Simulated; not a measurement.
# DyAs, PBEsol: a self-consistent calculation at fixed positions

Program: an electronic-structure code (development build), plane waves with its own PAW datasets. The cell matches entry 9008623 of the Crystallography Open Database, at 1.033 times its volume per atom.

## Input

Lengths are in Å, energies in eV and positions fractional. Keys for the starting density, mixing and convergence are left out.

```yaml
crystal:
  lattice:
    - [0.0, 2.92113, 2.92113]
    - [2.92113, 0.0, 2.92113]
    - [2.92113, 2.92113, 0.0]
  atoms:
    - { symbol: Dy, position: [0.0, 0.0, 0.0] }
    - { symbol: As, position: [0.5, 0.5, 0.5] }
kpoints:
  mp_grid: { grid: [5, 5, 5], shift: [0.0, 0.0, 0.0] }
magnetization:
  spin_polarized: false
scf:
  occupations: { method: fermi_dirac }
  lower_state_search: "off"
hamiltonian:
  pseudopotentials: { kind: paw }
  xc: pbesol
basis:
  ecutwfc: 420
```

## Result

- Free energy: -15308.7330 eV per cell, -7654.3665 eV per atom (its zero depends on the PAW datasets)
- Energy extrapolated to zero smearing: -15308.3547 eV per cell
- Valence electrons: 35
- k-points at the start of the run: 10
- Spin: not polarised

Electrons near each atom are the smooth valence density's integral over a sphere (radii in Å: Dy 1.40, As 1.40). The spheres may overlap, only waves up to 11 Å⁻¹ are summed, and the values aren't ionic charges.

| Atom | Electrons |
|---|---|
| Dy 1 | 17.89 |
| As 2 | 14.18 |

Long-wave Fourier components of the smooth valence density, as its integral over the cell times exp(-iG·r), in electrons:

| h k l | d, Å | Re | Im |
|---|---|---|---|
| 0 1 0 | 3.373 | 2.77 | 0.00 |
| 1 0 0 | 3.373 | 2.77 | 0.00 |
| 1 1 1 | 3.373 | 2.77 | 0.00 |
| 0 0 1 | 3.373 | 2.77 | 0.00 |
| 0 1 1 | 2.921 | 22.3 | 0.00 |
| 1 0 1 | 2.921 | 22.3 | 0.00 |
| 1 1 0 | 2.921 | 22.3 | 0.00 |
| 1 1 2 | 2.066 | 16.3 | 0.00 |
| 1 -1 0 | 2.066 | 16.3 | 0.00 |
| 0 1 -1 | 2.066 | 16.3 | 0.00 |
| 1 0 -1 | 2.066 | 16.3 | 0.00 |
| 1 2 1 | 2.066 | 16.3 | 0.00 |
| 2 1 1 | 2.066 | 16.3 | 0.00 |
| 0 2 1 | 1.762 | 1.12 | 0.00 |

This state isn't known to be the ground state.
